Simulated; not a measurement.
# CdTiO3, a composed functional: a self-consistent calculation at fixed positions

Program: an electronic-structure code (development build), plane waves with its own PAW datasets. The cell matches entry 1010902 of the Crystallography Open Database, at 0.981 times its volume per atom.

## Input

Lengths are in Å, energies in eV and positions fractional. Keys for the starting density, mixing and convergence are left out.

```yaml
crystal:
  lattice:
    - [3.725595, 0.0, 0.0]
    - [0.0, 3.725595, 0.0]
    - [0.0, 0.0, 3.725595]
  atoms:
    - { symbol: Cd, position: [0.0, 0.0, 0.0] }
    - { symbol: Ti, position: [0.5, 0.5, 0.5], spin: 1.0 }
    - { symbol: O, position: [0.0, 0.0, 0.5] }
    - { symbol: O, position: [0.5, 0.0, 0.0] }
    - { symbol: O, position: [0.0, 0.5, 0.0] }
kpoints:
  mp_grid: { grid: [5, 5, 5], shift: [0, 0, 0] }
magnetization:
  spin_polarized: true
scf:
  occupations: { method: fermi_dirac }
hamiltonian:
  pseudopotentials: { kind: paw }
  xc:
    exchange: hjs_pbesol
    correlation: pbesol
    exx: { coeff: 0.236, omega: 0.197 }
basis:
  ecutwfc: 420
```

## Result

- Free energy: -12365.5757 eV per cell, -2473.1151 eV per atom (its zero depends on the PAW datasets)
- Energy extrapolated to zero smearing: -12365.5429 eV per cell
- Valence electrons: 50
- k-points at the start of the run: 10
- Spin: collinear
- Total spin moment of the cell: about 1.6 μB

Electrons near each atom are the smooth valence density's integral over a sphere (radii in Å: Cd 1.40, Ti 1.40, O 0.95). The spheres may overlap, only waves up to 11 Å⁻¹ are summed, and the values aren't ionic charges. The spin moments are the program's own, from other spheres that don't overlap.

| Atom | Electrons | Spin moment, μB |
|---|---|---|
| Cd 1 | 21.03 | 0.00 |
| Ti 2 | 10.27 | 1.41 |
| O 3 | 5.84 | -0.01 |
| O 4 | 5.84 | -0.01 |
| O 5 | 5.84 | -0.01 |

Long-wave Fourier components of the smooth valence density, as the integral over the cell of the density times exp(-iG·r), in electrons:

| h k l | d, Å | Re | Im |
|---|---|---|---|
| 0 0 1 | 3.726 | 11.8 | 0.00 |
| 0 1 0 | 3.726 | 11.8 | 0.00 |
| 1 0 0 | 3.726 | 11.8 | 0.00 |
| 0 1 1 | 2.634 | 14.5 | 0.00 |
| 0 1 -1 | 2.634 | 14.5 | 0.00 |
| 1 0 1 | 2.634 | 14.5 | 0.00 |
| 1 0 -1 | 2.634 | 14.5 | 0.00 |
| 1 1 0 | 2.634 | 14.5 | 0.00 |
| 1 -1 0 | 2.634 | 14.5 | 0.00 |
| 1 1 1 | 2.151 | -5.23 | 0.00 |
| 1 1 -1 | 2.151 | -5.23 | 0.00 |
| 1 -1 1 | 2.151 | -5.23 | 0.00 |
| 1 -1 -1 | 2.151 | -5.23 | 0.00 |
| 0 0 2 | 1.863 | 21.2 | 0.00 |

A later search on this cell and these settings reached a state 12 meV per atom lower, so the state above isn't the ground state. A hybrid can settle in a wrong state on a partly filled d or f shell, so these values are doubtful.
